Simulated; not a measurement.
# Sc5Pd4Si6, PBE: a self-consistent calculation at fixed positions

Program: an electronic-structure code (development build), plane waves with its own PAW datasets. The cell is strained, with displaced atoms. It was generated, and needn't be a real material.

## Input

Lengths are in Å, energies in eV and positions fractional. Keys for the starting density, mixing and convergence are left out.

```yaml
crystal:
  lattice:
    - [-2.013315, 4.741483, 6.647272]
    - [3.897713, 0.005449, -0.042877]
    - [2.026278, 4.70807, -6.619335]
  atoms:
    - { symbol: Sc, position: [0.003815, 0.989681, 0.00541] }
    - { symbol: Sc, position: [0.272942, 0.264709, 0.732372] }
    - { symbol: Sc, position: [0.727767, 0.714047, 0.274515] }
    - { symbol: Sc, position: [0.671203, 0.500903, 0.674108] }
    - { symbol: Sc, position: [0.325352, 0.509927, 0.327101] }
    - { symbol: Pd, position: [0.427701, 0.165851, 0.09731] }
    - { symbol: Pd, position: [0.900343, 0.172983, 0.564734] }
    - { symbol: Pd, position: [0.567374, 0.841447, 0.899278] }
    - { symbol: Pd, position: [0.109654, 0.831103, 0.440171] }
    - { symbol: Si, position: [0.730202, 0.341537, 0.021556] }
    - { symbol: Si, position: [0.982951, 0.358979, 0.275589] }
    - { symbol: Si, position: [0.26965, 0.646249, 0.970817] }
    - { symbol: Si, position: [0.021674, 0.644724, 0.728049] }
    - { symbol: Si, position: [0.407788, 0.91513, 0.59231] }
    - { symbol: Si, position: [0.588112, 0.096007, 0.406448] }
kpoints:
  mp_grid: { grid: [3, 5, 3], shift: [0.5, 0.0, 0.5] }
magnetization:
  spin_polarized: false
scf:
  occupations: { method: fermi_dirac }
  lower_state_search: "off"
hamiltonian:
  pseudopotentials: { kind: paw }
  xc: pbe
basis:
  ecutwfc: 420
```

## Result

- Free energy: -42399.3510 eV per cell, -2826.6234 eV per atom (its zero depends on the PAW datasets)
- Energy extrapolated to zero smearing: -42399.2717 eV per cell
- Valence electrons: 151
- k-points at the start of the run: 23
- Spin: not polarised

Electrons near each atom are the smooth valence density's integral over a sphere (radii in Å: Sc 1.40, Pd 1.40, Si 1.40). The spheres may overlap, only waves up to 11 Å⁻¹ are summed, and the values aren't ionic charges.

| Atom | Electrons |
|---|---|
| Sc 1 | 9.41 |
| Sc 2 | 9.77 |
| Sc 3 | 9.71 |
| Sc 4 | 9.65 |
| Sc 5 | 9.66 |
| Pd 6 | 17.61 |
| Pd 7 | 17.60 |
| Pd 8 | 17.62 |
| Pd 9 | 17.64 |
| Si 10 | 3.70 |
| Si 11 | 3.71 |
| Si 12 | 3.78 |
| Si 13 | 3.75 |
| Si 14 | 3.86 |
| Si 15 | 3.78 |

Long-wave Fourier components of the smooth valence density, as its integral over the cell times exp(-iG·r), in electrons:

| h k l | d, Å | Re | Im |
|---|---|---|---|
| 1 0 0 | 7.709 | -5.83 | -1.81 |
| 0 0 1 | 7.666 | -5.64 | 0.67 |
| 1 0 -1 | 6.611 | -22.8 | 0.27 |
| 1 0 1 | 4.725 | -37.3 | -0.30 |
| 2 0 -1 | 4.003 | 7.93 | -0.19 |
| 1 0 -2 | 3.985 | 8.85 | 0.51 |
| 2 0 0 | 3.855 | 10.2 | -0.46 |
| 0 0 2 | 3.833 | 13.7 | 0.06 |
| 1 -1 -1 | 3.760 | 16.7 | -0.49 |
| 0 1 0 | 3.716 | 15.7 | 0.17 |
| 0 1 1 | 3.606 | 16.3 | 0.75 |
| 1 -1 0 | 3.599 | 12.7 | -1.47 |
| 2 0 -2 | 3.305 | -0.30 | 1.40 |
| 2 -1 -1 | 3.191 | 2.47 | -1.37 |

This state isn't known to be the ground state.
